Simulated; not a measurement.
# HYAu, a composed functional: a self-consistent calculation at fixed positions

Program: an electronic-structure code (development build), plane waves with its own PAW datasets. The cell is a known structure type with other elements put in, then strained and with its atoms displaced. It was generated, and needn't be a real material.

## Input

Lengths are in Å, energies in eV and positions fractional. Keys for the starting density, mixing and convergence are left out.

```yaml
crystal:
  lattice:
    - [0.042518, 2.936971, 2.88437]
    - [2.974086, -0.048459, 2.975347]
    - [2.888284, 2.942147, 0.037342]
  atoms:
    - { symbol: H, position: [0.982795, 0.994618, 0.002165] }
    - { symbol: "Y", position: [0.498049, 0.504703, 0.501773] }
    - { symbol: Au, position: [0.262615, 0.249842, 0.250412] }
kpoints:
  mp_grid: { grid: [3, 3, 3], shift: [0, 0, 0] }
magnetization:
  spin_polarized: false
scf:
  occupations: { method: fermi_dirac }
hamiltonian:
  pseudopotentials: { kind: paw }
  xc:
    exchange: hjs_pbesol
    correlation: pbesol
    exx: { coeff: 0.188, omega: 0.297 }
basis:
  ecutwfc: 420
```

## Result

The hybrid ran on the mesh above. Its free energy and density were then corrected to a 5×5×5 mesh, by adding the change that a PBEsol run showed between the two meshes.

- Free energy: -16859.1936 eV per cell, -5619.7312 eV per atom (its zero depends on the PAW datasets)
- Valence electrons: 31
- k-points at the start of the run: 14
- Spin: not polarised

Electrons near each atom are the smooth valence density's integral over a sphere (radii in Å: H 0.66, Y 1.40, Au 1.40). The spheres may overlap, only waves up to 11 Å⁻¹ are summed, and the values aren't ionic charges.

| Atom | Electrons |
|---|---|
| H 1 | 0.50 |
| Y 2 | 9.32 |
| Au 3 | 18.32 |

Long-wave Fourier components of the smooth valence density, as its integral over the cell times exp(-iG·r), in electrons:

| h k l | d, Å | Re | Im |
|---|---|---|---|
| 0 1 0 | 3.468 | -5.39 | -12.9 |
| 1 1 1 | 3.393 | -4.23 | 13.2 |
| 0 0 1 | 3.334 | -5.21 | -12.7 |
| 1 0 0 | 3.326 | -6.17 | -12.7 |
| 1 0 1 | 2.963 | -5.75 | 0.98 |
| 1 1 0 | 2.909 | -5.68 | 0.90 |
| 0 1 1 | 2.908 | -5.71 | -0.16 |
| 1 2 1 | 2.103 | 11.1 | -0.74 |
| 0 1 -1 | 2.095 | 11.1 | -0.03 |
| 1 -1 0 | 2.090 | 11.0 | -0.42 |
| 1 1 2 | 2.061 | 10.8 | -0.68 |
| 2 1 1 | 2.058 | 10.7 | -1.12 |
| 1 0 -1 | 2.013 | 10.3 | -0.43 |
| 1 -1 1 | 1.804 | -2.41 | -5.80 |

This state isn't known to be the ground state.
